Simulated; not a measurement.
# Nb4Pt4Ge4, r2SCAN: a self-consistent calculation at fixed positions

Program: an electronic-structure code (development build), plane waves with its own PAW datasets. The cell is a known structure type with other elements put in, then strained and with its atoms displaced. It was generated, and needn't be a real material.

## Input

Lengths are in Å, energies in eV and positions fractional. Keys for the starting density, mixing and convergence are left out.

```yaml
crystal:
  lattice:
    - [6.638078, 0.006313, 0.022046]
    - [0.003758, 3.938189, 0.015147]
    - [0.025296, 0.029192, 7.399421]
  atoms:
    - { symbol: Nb, position: [0.00868, 0.276128, 0.173193] }
    - { symbol: Nb, position: [0.483014, 0.719365, 0.650634] }
    - { symbol: Nb, position: [0.502052, 0.251319, 0.33505] }
    - { symbol: Nb, position: [0.993748, 0.732039, 0.832981] }
    - { symbol: Pt, position: [0.137235, 0.248015, 0.54239] }
    - { symbol: Pt, position: [0.360732, 0.763005, 0.047256] }
    - { symbol: Pt, position: [0.637524, 0.255929, 0.946115] }
    - { symbol: Pt, position: [0.809222, 0.754692, 0.436964] }
    - { symbol: Ge, position: [0.771814, 0.335371, 0.617416] }
    - { symbol: Ge, position: [0.743736, 0.74242, 0.135586] }
    - { symbol: Ge, position: [0.291176, 0.25999, 0.866825] }
    - { symbol: Ge, position: [0.226567, 0.766445, 0.35311] }
kpoints:
  mp_grid: { grid: [3, 5, 3], shift: [0.0, 0.0, 0.5] }
magnetization:
  spin_polarized: false
scf:
  occupations: { method: gaussian, width: 0.0484 }
  lower_state_search: "off"
hamiltonian:
  pseudopotentials: { kind: paw }
  xc: r2scan
basis:
  ecutwfc: 500
```

## Result

- Free energy: -85617.5385 eV per cell, -7134.7949 eV per atom (its zero depends on the PAW datasets)
- Energy extrapolated to zero smearing: -85617.5343 eV per cell
- Valence electrons: 180
- k-points at the start of the run: 23
- Spin: not polarised

Electrons near each atom are the smooth valence density's integral over a sphere (radii in Å: Nb 1.40, Pt 1.40, Ge 1.40). The spheres may overlap, only waves up to 11 Å⁻¹ are summed, and the values aren't ionic charges.

| Atom | Electrons |
|---|---|
| Nb 1 | 11.26 |
| Nb 2 | 11.35 |
| Nb 3 | 11.26 |
| Nb 4 | 11.15 |
| Pt 5 | 17.30 |
| Pt 6 | 17.36 |
| Pt 7 | 17.30 |
| Pt 8 | 17.56 |
| Ge 9 | 13.94 |
| Ge 10 | 13.70 |
| Ge 11 | 13.63 |
| Ge 12 | 13.58 |

Long-wave Fourier components of the smooth valence density, as its integral over the cell times exp(-iG·r), in electrons:

| h k l | d, Å | Re | Im |
|---|---|---|---|
| 0 0 1 | 7.399 | -1.53 | -3.90 |
| 1 0 0 | 6.638 | -4.58 | 1.87 |
| 1 0 1 | 4.958 | -14.9 | -4.94 |
| 1 0 -1 | 4.925 | -18.0 | -1.28 |
| 0 1 0 | 3.938 | -8.83 | 1.33 |
| 0 0 2 | 3.700 | 20.9 | 2.90 |
| 0 1 1 | 3.488 | 21.6 | -5.27 |
| 0 1 -1 | 3.465 | -16.6 | 6.65 |
| 1 1 0 | 3.390 | -4.21 | -7.48 |
| 1 -1 0 | 3.384 | 2.01 | -6.29 |
| 2 0 0 | 3.319 | -23.5 | 1.44 |
| 1 0 2 | 3.241 | 10.6 | 0.38 |
| 1 0 -2 | 3.222 | -19.7 | 5.86 |
| 1 1 1 | 3.094 | 6.61 | 10.8 |

This state isn't known to be the ground state.
